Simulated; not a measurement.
# Cd6AuRb2, a composed functional: a self-consistent calculation at fixed positions

Program: an electronic-structure code (development build), plane waves with its own PAW datasets. The cell is a known structure type with other elements put in, then strained and with its atoms displaced. It was generated, and needn't be a real material.

## Input

Lengths are in Å, energies in eV and positions fractional. Keys for the starting density, mixing and convergence are left out.

```yaml
crystal:
  lattice:
    - [0.048291, 4.98292, 4.99319]
    - [5.071139, 0.041594, 4.999886]
    - [5.064247, 4.982725, 0.048486]
  atoms:
    - { symbol: Cd, position: [0.763755, 0.236016, 0.23107] }
    - { symbol: Cd, position: [0.239629, 0.762808, 0.231118] }
    - { symbol: Cd, position: [0.233511, 0.769891, 0.763235] }
    - { symbol: Cd, position: [0.769089, 0.234717, 0.751784] }
    - { symbol: Cd, position: [0.240243, 0.245469, 0.760235] }
    - { symbol: Cd, position: [0.755397, 0.768234, 0.237288] }
    - { symbol: Au, position: [0.991172, 0.005926, 0.99534] }
    - { symbol: Rb, position: [0.250309, 0.258286, 0.242893] }
    - { symbol: Rb, position: [0.748887, 0.753726, 0.740309] }
kpoints:
  mp_grid: { grid: [3, 3, 3], shift: [0.0, 0.0, 0.5] }
magnetization:
  spin_polarized: false
scf:
  occupations: { method: fermi_dirac }
  lower_state_search: "off"
hamiltonian:
  pseudopotentials: { kind: paw }
  xc: { exchange: r2scan, correlation: pbesol }
basis:
  ecutwfc: 500
```

## Result

- Free energy: -69403.4927 eV per cell, -7711.4992 eV per atom (its zero depends on the PAW datasets)
- Energy extrapolated to zero smearing: -69403.4152 eV per cell
- Valence electrons: 157
- k-points at the start of the run: 14
- Spin: not polarised

Electrons near each atom are the smooth valence density's integral over a sphere (radii in Å: Cd 1.40, Au 1.40, Rb 1.40). The spheres may overlap, only waves up to 11 Å⁻¹ are summed, and the values aren't ionic charges.

| Atom | Electrons |
|---|---|
| Cd 1 | 18.89 |
| Cd 2 | 18.84 |
| Cd 3 | 18.88 |
| Cd 4 | 18.92 |
| Cd 5 | 18.82 |
| Cd 6 | 18.88 |
| Au 7 | 18.79 |
| Rb 8 | 7.53 |
| Rb 9 | 7.53 |

Long-wave Fourier components of the smooth valence density, as its integral over the cell times exp(-iG·r), in electrons:

| h k l | d, Å | Re | Im |
|---|---|---|---|
| 1 1 1 | 5.818 | 24.9 | 0.87 |
| 0 1 0 | 5.753 | 25.6 | -0.76 |
| 1 0 0 | 5.744 | 24.6 | 0.88 |
| 0 0 1 | 5.743 | 24.7 | 0.68 |
| 0 1 1 | 5.043 | 37.9 | 0.59 |
| 1 1 0 | 4.972 | 37.3 | 0.73 |
| 1 0 1 | 4.962 | 37.4 | 1.38 |
| 1 2 1 | 3.560 | -5.35 | 3.41 |
| 1 1 2 | 3.551 | -5.29 | -2.03 |
| 2 1 1 | 3.527 | -5.87 | 2.10 |
| 1 -1 0 | 3.522 | -5.33 | 3.57 |
| 1 0 -1 | 3.521 | -5.65 | -2.47 |
| 0 1 -1 | 3.498 | -5.68 | -0.03 |
| 1 2 2 | 3.051 | 5.41 | 0.44 |

This state isn't known to be the ground state.
